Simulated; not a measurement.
# PdRb2Br6, PBE: a self-consistent calculation at fixed positions

Program: an electronic-structure code (development build), plane waves with its own PAW datasets. The cell is a slab in vacuum. It was generated, and needn't be a real material.

## Input

Lengths are in Å, energies in eV and positions fractional. Keys for the starting density, mixing and convergence are left out.

```yaml
crystal:
  lattice:
    - [7.46188, 0.0, 0.0]
    - [3.657877, 6.20517, 0.0]
    - [0.0, 0.0, 21.45229953]
  atoms:
    - { symbol: Pd, position: [0.076359, 0.021164, 0.39622792] }
    - { symbol: Rb, position: [0.383752, 0.359113, 0.44548778] }
    - { symbol: Rb, position: [0.053579, 0.037607, 0.59204487] }
    - { symbol: Br, position: [0.543347, 0.45964, 0.60377208] }
    - { symbol: Br, position: [0.891699, 0.343407, 0.44530661] }
    - { symbol: Br, position: [0.874431, 0.895191, 0.46163174] }
    - { symbol: Br, position: [0.542738, 0.029557, 0.58816741] }
    - { symbol: Br, position: [0.392345, 0.823202, 0.46141755] }
    - { symbol: Br, position: [0.078144, 0.461337, 0.5951587] }
kpoints:
  mp_grid: { grid: [3, 3, 1], shift: [0.5, 0.5, 0.0] }
magnetization:
  spin_polarized: false
scf:
  occupations: { method: gaussian, width: 0.0126 }
  lower_state_search: "off"
hamiltonian:
  pseudopotentials: { kind: paw }
  xc: pbe
efield:
  axis: 3
  dipole_correction: true
basis:
  ecutwfc: 420
```

## Result

- Free energy: -30211.0313 eV per cell, -3356.7813 eV per atom (its zero depends on the PAW datasets)
- Energy extrapolated to zero smearing: -30211.0313 eV per cell
- Valence electrons: 78
- k-points at the start of the run: 5
- Spin: not polarised

Electrons near each atom are the smooth valence density's integral over a sphere (radii in Å: Pd 1.40, Rb 1.40, Br 1.40). The spheres may overlap, only waves up to 11 Å⁻¹ are summed, and the values aren't ionic charges.

| Atom | Electrons |
|---|---|
| Pd 1 | 17.24 |
| Rb 2 | 7.43 |
| Rb 3 | 7.45 |
| Br 4 | 5.87 |
| Br 5 | 6.14 |
| Br 6 | 5.99 |
| Br 7 | 5.83 |
| Br 8 | 6.03 |
| Br 9 | 5.91 |

Long-wave Fourier components of the smooth valence density, as its integral over the cell times exp(-iG·r), in electrons:

| h k l | d, Å | Re | Im |
|---|---|---|---|
| 0 0 1 | 21.452 | -66.7 | -2.78 |
| 0 0 2 | 10.726 | 38.1 | 6.20 |
| 0 0 3 | 7.151 | -4.53 | -10.0 |
| 1 0 0 | 6.428 | 13.8 | -10.0 |
| 1 1 0 | 6.362 | 16.3 | -7.82 |
| 0 1 0 | 6.205 | 16.6 | -9.27 |
| 1 0 1 | 6.158 | -14.4 | 0.17 |
| 1 0 -1 | 6.158 | -7.22 | 16.1 |
| 1 1 1 | 6.099 | -18.1 | -1.64 |
| 1 1 -1 | 6.099 | -7.93 | 13.5 |
| 0 1 1 | 5.961 | -13.1 | -1.09 |
| 0 1 -1 | 5.961 | -14.1 | 16.0 |
| 1 0 2 | 5.514 | 8.89 | 8.66 |
| 1 0 -2 | 5.514 | -2.26 | -15.2 |

This state isn't known to be the ground state.
